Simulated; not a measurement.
# ReLa2O6Ca, r2SCAN: a self-consistent calculation at fixed positions

Program: an electronic-structure code (development build), plane waves with its own PAW datasets. The cell is a known structure type with other elements put in, at an estimated volume. It was generated, and needn't be a real material.

## Input

Lengths are in Å, energies in eV and positions fractional. Keys for the starting density, mixing and convergence are left out.

```yaml
crystal:
  lattice:
    - [0.0, 5.73116329, 0.0]
    - [5.73116329, 0.0, 0.0]
    - [2.86558164, 2.86558164, -4.07035948]
  atoms:
    - { symbol: Re, position: [0.0, 0.0, 0.0] }
    - { symbol: La, position: [0.75, 0.25, 0.5] }
    - { symbol: La, position: [0.25, 0.75, 0.5] }
    - { symbol: O, position: [0.257, 0.212, 0.0] }
    - { symbol: O, position: [0.212, 0.743, 0.0] }
    - { symbol: O, position: [0.743, 0.788, 0.0] }
    - { symbol: O, position: [0.788, 0.257, 0.0] }
    - { symbol: O, position: [0.231, 0.231, 0.538] }
    - { symbol: O, position: [0.769, 0.769, 0.462] }
    - { symbol: Ca, position: [0.5, 0.5, 0.0] }
kpoints:
  mp_grid: { grid: [4, 4, 5], shift: [0.5, 0.5, 0.5] }
magnetization:
  spin_polarized: false
scf:
  occupations: { method: fermi_dirac }
  lower_state_search: "off"
hamiltonian:
  pseudopotentials: { kind: paw }
  xc: r2scan
basis:
  ecutwfc: 500
```

## Result

- Free energy: -28654.9773 eV per cell, -2865.4977 eV per atom (its zero depends on the PAW datasets)
- Energy extrapolated to zero smearing: -28654.8724 eV per cell
- Valence electrons: 83
- k-points at the start of the run: 40
- Spin: not polarised

Electrons near each atom are the smooth valence density's integral over a sphere (radii in Å: Re 1.40, La 1.40, O 0.95, Ca 1.40). The spheres may overlap, only waves up to 11 Å⁻¹ are summed, and the values aren't ionic charges.

| Atom | Electrons |
|---|---|
| Re 1 | 15.14 |
| La 2 | 8.06 |
| La 3 | 8.06 |
| O 4 | 5.79 |
| O 5 | 5.79 |
| O 6 | 5.79 |
| O 7 | 5.79 |
| O 8 | 5.80 |
| O 9 | 5.80 |
| Ca 10 | 9.18 |

Long-wave Fourier components of the smooth valence density, as its integral over the cell times exp(-iG·r), in electrons:

| h k l | d, Å | Re | Im |
|---|---|---|---|
| 0 1 0 | 4.686 | 7.01 | 0.00 |
| 0 1 1 | 4.686 | 7.01 | 0.00 |
| 1 0 0 | 4.686 | 7.01 | 0.00 |
| 1 0 1 | 4.686 | 7.01 | 0.00 |
| 0 0 1 | 4.070 | 16.4 | 0.00 |
| 1 -1 0 | 4.053 | 15.8 | 0.00 |
| 1 1 1 | 4.053 | 15.8 | 0.00 |
| 1 1 0 | 2.872 | 11.9 | 0.00 |
| 1 1 2 | 2.872 | 11.9 | 0.00 |
| 1 -1 1 | 2.872 | 11.9 | 0.00 |
| 1 -1 -1 | 2.872 | 11.9 | 0.00 |
| 0 2 1 | 2.866 | 12.8 | 0.00 |
| 2 0 1 | 2.866 | 12.8 | 0.00 |
| 0 1 2 | 2.453 | 0.47 | 0.00 |

This state isn't known to be the ground state.
